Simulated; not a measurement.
# Ge2Co2Y2, r2SCAN: a self-consistent calculation at fixed positions

Program: an electronic-structure code (development build), plane waves with its own PAW datasets. The cell is a known structure type with other elements put in, then strained and with its atoms displaced. It was generated, and needn't be a real material.

## Input

Lengths are in Å, energies in eV and positions fractional. Keys for the starting density, mixing and convergence are left out.

```yaml
crystal:
  lattice:
    - [-0.060012, 3.835642, 0.018912]
    - [3.927279, -0.060012, -0.080996]
    - [2.086244, 1.852182, -7.63683]
  atoms:
    - { symbol: Ge, position: [0.120318, 0.130222, 0.727936] }
    - { symbol: Ge, position: [0.755686, 0.867335, 0.278462] }
    - { symbol: Co, position: [0.509004, 0.985845, 0.987074] }
    - { symbol: Co, position: [0.989862, 0.477316, 0.979722] }
    - { symbol: "Y", position: [0.296195, 0.321543, 0.356826] }
    - { symbol: "Y", position: [0.695893, 0.681337, 0.64794] }
kpoints:
  mp_grid: { grid: [5, 5, 3], shift: [0.0, 0.5, 0.5] }
magnetization:
  spin_polarized: false
scf:
  occupations: { method: fermi_dirac, width: 0.0394 }
  lower_state_search: "off"
hamiltonian:
  pseudopotentials: { kind: paw }
  xc: r2scan
basis:
  ecutwfc: 500
```

## Result

- Free energy: -26587.8098 eV per cell, -4431.3016 eV per atom (its zero depends on the PAW datasets)
- Energy extrapolated to zero smearing: -26587.7845 eV per cell
- Valence electrons: 84
- k-points at the start of the run: 38
- Spin: not polarised

Electrons near each atom are the smooth valence density's integral over a sphere (radii in Å: Ge 1.40, Co 1.39, Y 1.40). The spheres may overlap, only waves up to 11 Å⁻¹ are summed, and the values aren't ionic charges.

| Atom | Electrons |
|---|---|
| Ge 1 | 13.22 |
| Ge 2 | 13.17 |
| Co 3 | 16.28 |
| Co 4 | 16.24 |
| Y 5 | 9.06 |
| Y 6 | 9.02 |

Long-wave Fourier components of the smooth valence density, as its integral over the cell times exp(-iG·r), in electrons:

| h k l | d, Å | Re | Im |
|---|---|---|---|
| 0 0 1 | 7.601 | 16.3 | 3.61 |
| 0 1 1 | 3.837 | 7.76 | -1.40 |
| 0 0 2 | 3.800 | 3.09 | 6.80 |
| 0 1 0 | 3.762 | 9.20 | -0.57 |
| 1 0 0 | 3.725 | 4.15 | 5.01 |
| 1 0 1 | 3.710 | 9.25 | 8.79 |
| 0 1 2 | 3.165 | -5.99 | -1.70 |
| 1 0 -1 | 3.070 | -7.24 | -6.25 |
| 1 0 2 | 3.045 | -2.44 | -2.00 |
| 0 1 -1 | 3.043 | -5.95 | -0.48 |
| 1 -1 0 | 2.785 | 1.76 | 9.62 |
| 1 1 1 | 2.701 | 2.38 | 1.32 |
| 1 -1 -1 | 2.645 | -36.8 | 1.47 |
| 1 -1 1 | 2.586 | -24.8 | 1.09 |

This state isn't known to be the ground state.
